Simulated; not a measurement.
# Cd2F4Bi, a composed functional: a self-consistent calculation at fixed positions

Program: an electronic-structure code (development build), plane waves with its own PAW datasets. The cell is a crystal's, with a point defect. It was generated, and needn't be a real material.

## Input

Lengths are in Å, energies in eV and positions fractional. Keys for the starting density, mixing and convergence are left out.

```yaml
crystal:
  lattice:
    - [-2.952213, 5.893475, 2.988334]
    - [2.955774, 0.002334, 2.987227]
    - [2.961567, 2.953144, -0.003459]
  atoms:
    - { symbol: Cd, position: [0.007058, 0.976765, 0.035394] }
    - { symbol: Cd, position: [0.500187, 0.503044, 0.964277] }
    - { symbol: F, position: [0.142391, 0.404567, 0.188413] }
    - { symbol: F, position: [0.630131, 0.878803, 0.200173] }
    - { symbol: F, position: [0.378579, 0.124712, 0.833854] }
    - { symbol: F, position: [0.845926, 0.625383, 0.795317] }
    - { symbol: Bi, position: [0.74648, 0.193333, 0.439655] }
kpoints:
  mp_grid: { grid: [3, 5, 5], shift: [0.0, 0.0, 0.5] }
magnetization:
  spin_polarized: false
scf:
  occupations: { method: fermi_dirac }
  lower_state_search: "off"
hamiltonian:
  pseudopotentials: { kind: paw }
  xc: { exchange: { b88: 0.32, slater: 0.68 }, correlation: pbe }
basis:
  ecutwfc: 420
```

## Result

- Free energy: -31561.6281 eV per cell, -4508.8040 eV per atom (its zero depends on the PAW datasets)
- Energy extrapolated to zero smearing: -31561.5969 eV per cell
- Valence electrons: 83
- k-points at the start of the run: 38
- Spin: not polarised

Electrons near each atom are the smooth valence density's integral over a sphere (radii in Å: Cd 1.40, F 0.96, Bi 1.40). The spheres may overlap, only waves up to 11 Å⁻¹ are summed, and the values aren't ionic charges.

| Atom | Electrons |
|---|---|
| Cd 1 | 18.67 |
| Cd 2 | 18.70 |
| F 3 | 6.60 |
| F 4 | 6.66 |
| F 5 | 6.63 |
| F 6 | 6.69 |
| Bi 7 | 12.88 |

Long-wave Fourier components of the smooth valence density, as its integral over the cell times exp(-iG·r), in electrons:

| h k l | d, Å | Re | Im |
|---|---|---|---|
| 1 0 0 | 6.843 | -1.71 | 12.6 |
| 0 1 0 | 3.596 | 2.49 | -5.56 |
| 0 1 1 | 3.571 | -5.04 | 1.82 |
| 1 0 1 | 3.566 | 1.10 | -16.9 |
| 0 0 1 | 3.430 | 28.6 | -3.66 |
| 1 1 1 | 3.424 | 16.6 | -4.29 |
| 2 0 0 | 3.421 | 16.7 | -1.92 |
| 1 -1 0 | 3.421 | 20.9 | 0.58 |
| 1 1 0 | 2.989 | 12.6 | 4.98 |
| 1 -1 -1 | 2.958 | 12.3 | -8.91 |
| 2 0 1 | 2.949 | 12.2 | 2.27 |
| 1 0 -1 | 2.731 | -2.12 | -2.33 |
| 2 1 1 | 2.723 | 8.81 | -8.49 |
| 2 -1 0 | 2.709 | -1.24 | -7.79 |

This state isn't known to be the ground state.
